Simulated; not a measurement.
# Cr4Si2O8, PBE: a self-consistent calculation at fixed positions

Program: an electronic-structure code (development build), plane waves with its own PAW datasets. The cell is disordered. It was generated, and needn't be a real material.

## Input

Lengths are in Å, energies in eV and positions fractional. Keys for the starting density, mixing and convergence are left out.

```yaml
crystal:
  lattice:
    - [5.093222, 0.513163, 0.927321]
    - [0.0018, 6.006227, -0.811014]
    - [0.24434, 1.33855, 5.049982]
  atoms:
    - { symbol: Cr, position: [0.401751, 0.624836, 0.492171] }
    - { symbol: Cr, position: [0.809195, 0.20025, 0.013559] }
    - { symbol: Cr, position: [0.39857, 0.982162, 0.911337] }
    - { symbol: Cr, position: [0.866286, 0.760014, 0.59446] }
    - { symbol: Si, position: [0.189103, 0.295375, 0.214482] }
    - { symbol: Si, position: [0.504811, 0.554735, 0.960882] }
    - { symbol: O, position: [0.126214, 0.642867, 0.203154] }
    - { symbol: O, position: [0.222011, 0.963891, 0.366242] }
    - { symbol: O, position: [0.800933, 0.430004, 0.359529] }
    - { symbol: O, position: [0.508673, 0.271532, 0.400336] }
    - { symbol: O, position: [0.535202, 0.979163, 0.456467] }
    - { symbol: O, position: [0.114123, 0.340366, 0.642309] }
    - { symbol: O, position: [0.983809, 0.842218, 0.985694] }
    - { symbol: O, position: [0.855499, 0.142136, 0.486145] }
kpoints:
  mp_grid: { grid: [4, 3, 4], shift: [0.0, 0.5, 0.0] }
magnetization:
  spin_polarized: false
scf:
  occupations: { method: fermi_dirac }
  lower_state_search: "off"
hamiltonian:
  pseudopotentials: { kind: paw }
  xc: pbe
basis:
  ecutwfc: 420
```

## Result

- Free energy: -19294.3734 eV per cell, -1378.1695 eV per atom (its zero depends on the PAW datasets)
- Energy extrapolated to zero smearing: -19294.0685 eV per cell
- Valence electrons: 112
- k-points at the start of the run: 26
- Spin: not polarised

Electrons near each atom are the smooth valence density's integral over a sphere (radii in Å: Cr 1.40, Si 1.40, O 0.95). The spheres may overlap, only waves up to 11 Å⁻¹ are summed, and the values aren't ionic charges.

| Atom | Electrons |
|---|---|
| Cr 1 | 13.13 |
| Cr 2 | 12.97 |
| Cr 3 | 12.94 |
| Cr 4 | 12.95 |
| Si 5 | 3.64 |
| Si 6 | 3.37 |
| O 7 | 5.51 |
| O 8 | 5.50 |
| O 9 | 5.45 |
| O 10 | 5.50 |
| O 11 | 5.45 |
| O 12 | 5.43 |
| O 13 | 5.40 |
| O 14 | 5.44 |

Long-wave Fourier components of the smooth valence density, as its integral over the cell times exp(-iG·r), in electrons:

| h k l | d, Å | Re | Im |
|---|---|---|---|
| 0 1 0 | 6.007 | 9.80 | 3.11 |
| 0 0 1 | 5.042 | -14.9 | -3.93 |
| 1 0 0 | 5.041 | -0.02 | 2.44 |
| 0 1 1 | 4.090 | 7.33 | -3.97 |
| 1 0 1 | 4.080 | 2.96 | 1.02 |
| 1 1 0 | 3.951 | 7.43 | 0.84 |
| 1 -1 0 | 3.778 | -14.1 | 0.58 |
| 0 1 -1 | 3.669 | 19.0 | -15.1 |
| 1 1 1 | 3.592 | 4.02 | -16.4 |
| 1 0 -1 | 3.206 | 6.86 | -0.26 |
| 1 -1 1 | 3.193 | -17.1 | 2.69 |
| 0 2 0 | 3.004 | -6.56 | -4.56 |
| 1 -1 -1 | 2.878 | -8.68 | -13.5 |
| 1 1 -1 | 2.782 | 1.88 | 9.25 |

This state isn't known to be the ground state.
